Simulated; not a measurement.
# K6B2Sb4, r2SCAN: a self-consistent calculation at fixed positions

Program: an electronic-structure code (development build), plane waves with its own PAW datasets. The cell is a known structure type with other elements put in, at an estimated volume, with no exact symmetry. It was generated, and needn't be a real material.

## Input

Lengths are in Å, energies in eV and positions fractional. Keys for the starting density, mixing and convergence are left out.

```yaml
crystal:
  lattice:
    - [4.98346276, 4.6955799, -0.02958137]
    - [4.86546728, -4.57137655, -0.25973146]
    - [3.65570407, -0.17493827, -8.73196185]
  atoms:
    - { symbol: K, position: [0.163005, 0.247203, 0.523826] }
    - { symbol: K, position: [0.757023, 0.808894, 0.987891] }
    - { symbol: K, position: [0.831016, 0.747212, 0.474433] }
    - { symbol: K, position: [0.25811, 0.16903, 0.005523] }
    - { symbol: B, position: [0.724781, 0.245537, 0.769992] }
    - { symbol: B, position: [0.264377, 0.722554, 0.245624] }
    - { symbol: K, position: [0.358482, 0.622033, 0.773657] }
    - { symbol: K, position: [0.659545, 0.364326, 0.227418] }
    - { symbol: Sb, position: [0.623527, 0.158844, 0.641927] }
    - { symbol: Sb, position: [0.872741, 0.406774, 0.863497] }
    - { symbol: Sb, position: [0.381807, 0.833131, 0.346316] }
    - { symbol: Sb, position: [0.122668, 0.547672, 0.176094] }
kpoints:
  mp_grid: { grid: [3, 3, 2], shift: [0.0, 0.0, 0.5] }
magnetization:
  spin_polarized: false
scf:
  occupations: { method: fermi_dirac }
  lower_state_search: "off"
hamiltonian:
  pseudopotentials: { kind: paw }
  xc: r2scan
basis:
  ecutwfc: 500
```

## Result

- Free energy: -35564.8493 eV per cell, -2963.7374 eV per atom (its zero depends on the PAW datasets)
- Energy extrapolated to zero smearing: -35564.8491 eV per cell
- Valence electrons: 120
- k-points at the start of the run: 9
- Spin: not polarised

Electrons near each atom are the smooth valence density's integral over a sphere (radii in Å: K 1.40, B 1.15, Sb 1.40). The spheres may overlap, only waves up to 11 Å⁻¹ are summed, and the values aren't ionic charges.

| Atom | Electrons |
|---|---|
| K 1 | 7.84 |
| K 2 | 7.86 |
| K 3 | 7.83 |
| K 4 | 7.86 |
| B 5 | 3.13 |
| B 6 | 3.41 |
| K 7 | 7.83 |
| K 8 | 7.86 |
| Sb 9 | 13.59 |
| Sb 10 | 13.37 |
| Sb 11 | 13.67 |
| Sb 12 | 13.49 |

Long-wave Fourier components of the smooth valence density, as its integral over the cell times exp(-iG·r), in electrons:

| h k l | d, Å | Re | Im |
|---|---|---|---|
| 0 0 1 | 8.613 | 1.68 | -2.38 |
| 1 0 0 | 6.585 | -2.37 | 1.22 |
| 0 1 0 | 6.304 | -14.4 | -3.12 |
| 0 1 1 | 6.128 | 6.61 | 0.85 |
| 1 0 1 | 6.074 | -8.83 | -0.14 |
| 1 1 1 | 4.892 | -7.25 | -0.51 |
| 1 0 -1 | 4.663 | 31.2 | 2.82 |
| 1 -1 0 | 4.628 | -28.2 | 2.96 |
| 1 1 0 | 4.483 | -9.13 | -1.50 |
| 0 1 -1 | 4.443 | -34.3 | -5.01 |
| 0 0 2 | 4.306 | -6.16 | 2.80 |
| 0 1 2 | 4.261 | 1.87 | -3.39 |
| 1 -1 -1 | 4.166 | 2.97 | -3.33 |
| 1 0 2 | 4.148 | 10.4 | 5.35 |

This state isn't known to be the ground state.
